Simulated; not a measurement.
# Na2O8V2Ca2, r2SCAN: a self-consistent calculation at fixed positions

Program: an electronic-structure code (development build), plane waves with its own PAW datasets. The cell is strained, with displaced atoms. It was generated, and needn't be a real material.

## Input

Lengths are in Å, energies in eV and positions fractional. Keys for the starting density, mixing and convergence are left out.

```yaml
crystal:
  lattice:
    - [2.92173897, 4.54936367, 0.01603014]
    - [2.90197617, -4.53685044, 0.02764315]
    - [-0.0530936, 0.00893907, -7.0740324]
  atoms:
    - { symbol: Na, position: [0.49600517, 0.49851466, 0.00249656] }
    - { symbol: Na, position: [0.50425547, 0.49269498, 0.49691827] }
    - { symbol: O, position: [0.24244993, 0.74526378, 0.44237751] }
    - { symbol: O, position: [0.75487583, 0.25648997, 0.94446443] }
    - { symbol: O, position: [0.75219619, 0.24761503, 0.55907154] }
    - { symbol: O, position: [0.25415442, 0.74467824, 0.05924556] }
    - { symbol: O, position: [0.7138003, 0.82520696, 0.75311803] }
    - { symbol: O, position: [0.29040676, 0.17327634, 0.2455083] }
    - { symbol: O, position: [0.82564799, 0.70604234, 0.24984961] }
    - { symbol: O, position: [0.18180854, 0.29794876, 0.75138906] }
    - { symbol: V, position: [0.84774526, 0.1588817, 0.75345279] }
    - { symbol: V, position: [0.15711256, 0.84632947, 0.25371279] }
    - { symbol: Ca, position: [0.17049682, 0.8316203, 0.75080924] }
    - { symbol: Ca, position: [0.8340954, 0.1721302, 0.24951865] }
kpoints:
  mp_grid: { grid: [4, 4, 3], shift: [0.0, 0.5, 0.5] }
magnetization:
  spin_polarized: false
scf:
  occupations: { method: methfessel_paxton, width: 0.173 }
  lower_state_search: "off"
hamiltonian:
  pseudopotentials: { kind: paw }
  xc: r2scan
basis:
  ecutwfc: 500
```

## Result

- Free energy: -17019.1227 eV per cell, -1215.6516 eV per atom (its zero depends on the PAW datasets)
- Energy extrapolated to zero smearing: -17019.1227 eV per cell
- Valence electrons: 112
- k-points at the start of the run: 24
- Spin: not polarised

Electrons near each atom are the smooth valence density's integral over a sphere (radii in Å: Na 1.40, O 0.95, V 1.40, Ca 1.40). The spheres may overlap, only waves up to 11 Å⁻¹ are summed, and the values aren't ionic charges.

| Atom | Electrons |
|---|---|
| Na 1 | 8.46 |
| Na 2 | 8.41 |
| O 3 | 5.90 |
| O 4 | 5.87 |
| O 5 | 5.86 |
| O 6 | 5.83 |
| O 7 | 5.82 |
| O 8 | 5.87 |
| O 9 | 5.83 |
| O 10 | 5.82 |
| V 11 | 16.38 |
| V 12 | 16.53 |
| Ca 13 | 8.43 |
| Ca 14 | 8.44 |

Long-wave Fourier components of the smooth valence density, as its integral over the cell times exp(-iG·r), in electrons:

| h k l | d, Å | Re | Im |
|---|---|---|---|
| 0 0 1 | 7.073 | 0.44 | -0.36 |
| 1 0 0 | 4.912 | 6.22 | -0.35 |
| 0 1 0 | 4.893 | 4.72 | -0.61 |
| 1 -1 0 | 4.543 | -5.56 | -0.32 |
| 1 0 -1 | 4.056 | 12.0 | -0.37 |
| 0 1 -1 | 4.051 | -12.5 | -0.24 |
| 1 0 1 | 4.014 | -12.6 | 0.20 |
| 0 1 1 | 3.998 | 12.1 | -0.14 |
| 1 -1 1 | 3.827 | -19.8 | 1.18 |
| 1 -1 -1 | 3.818 | 20.2 | 1.23 |
| 0 0 2 | 3.537 | -21.4 | 0.62 |
| 1 1 0 | 2.912 | 40.6 | 0.02 |
| 1 0 -2 | 2.886 | -28.9 | -0.30 |
| 0 1 -2 | 2.886 | -28.7 | -0.45 |

This state isn't known to be the ground state.
